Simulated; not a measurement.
# Cs2B2Br4, r2SCAN +U: a self-consistent calculation at fixed positions

Program: an electronic-structure code (development build), plane waves with its own PAW datasets. The cell is a known structure type with other elements put in, at an estimated volume. It was generated, and needn't be a real material.

## Input

Lengths are in Å, energies in eV and positions fractional. Keys for the starting density, mixing and convergence are left out.

```yaml
crystal:
  lattice:
    - [0.0, 4.436146, 0.0]
    - [9.644427, -2.218073, 0.0]
    - [0.0, 0.0, -5.766011]
  atoms:
    - { symbol: Cs, position: [0.583, 0.166, 0.75] }
    - { symbol: Cs, position: [0.417, 0.834, 0.25] }
    - { symbol: B, position: [0.2, 0.4, 0.25] }
    - { symbol: B, position: [0.8, 0.6, 0.75] }
    - { symbol: Br, position: [0.929, 0.858, 0.75] }
    - { symbol: Br, position: [0.071, 0.142, 0.25] }
    - { symbol: Br, position: [0.22, 0.44, 0.75] }
    - { symbol: Br, position: [0.78, 0.56, 0.25] }
kpoints:
  mp_grid: { grid: [4, 2, 3], shift: [0.5, 0.5, 0.5] }
magnetization:
  spin_polarized: false
scf:
  occupations: { method: fermi_dirac }
  lower_state_search: "off"
hamiltonian:
  pseudopotentials: { kind: paw }
  xc: r2scan
  hubbard:
    projectors: all-electron-ortho-atomic
    sites: [{ species: Br, l: p, u_eff: 4.03 }]
basis:
  ecutwfc: 500
```

## Result

- Free energy: -22853.6985 eV per cell, -2856.7123 eV per atom (its zero depends on the PAW datasets)
- Energy extrapolated to zero smearing: -22853.6985 eV per cell
- Valence electrons: 52
- k-points at the start of the run: 8
- Spin: not polarised

Electrons near each atom are the smooth valence density's integral over a sphere (radii in Å: Cs 1.40, B 1.15, Br 1.40). The spheres may overlap, only waves up to 11 Å⁻¹ are summed, and the values aren't ionic charges.

| Atom | Electrons |
|---|---|
| Cs 1 | 6.69 |
| Cs 2 | 6.69 |
| B 3 | 1.88 |
| B 4 | 1.88 |
| Br 5 | 6.17 |
| Br 6 | 6.17 |
| Br 7 | 6.14 |
| Br 8 | 6.14 |

Eigenvalues of the Hubbard occupation matrices (for one spin):

- Br 5 4p: 0.87 0.97 0.97
- Br 6 4p: 0.87 0.97 0.97
- Br 7 4p: 0.88 0.89 0.92
- Br 8 4p: 0.88 0.89 0.92

Long-wave Fourier components of the smooth valence density, as its integral over the cell times exp(-iG·r), in electrons:

| h k l | d, Å | Re | Im |
|---|---|---|---|
| 0 1 0 | 9.644 | -0.32 | 0.00 |
| 0 1 1 | 4.949 | 3.30 | 0.00 |
| 0 1 -1 | 4.949 | -3.30 | 0.00 |
| 0 2 0 | 4.822 | 1.02 | 0.00 |
| 1 0 0 | 4.323 | 2.61 | 0.00 |
| 1 -1 0 | 4.323 | 2.61 | 0.00 |
| 0 2 1 | 3.699 | -3.21 | 0.00 |
| 0 2 -1 | 3.699 | 3.21 | 0.00 |
| 1 1 0 | 3.651 | -4.84 | 0.00 |
| 1 -2 0 | 3.651 | -4.84 | 0.00 |
| 1 0 1 | 3.459 | -2.43 | 0.00 |
| 1 0 -1 | 3.459 | 2.43 | 0.00 |
| 1 -1 1 | 3.459 | 2.43 | 0.00 |
| 1 -1 -1 | 3.459 | -2.43 | 0.00 |

This state isn't known to be the ground state.
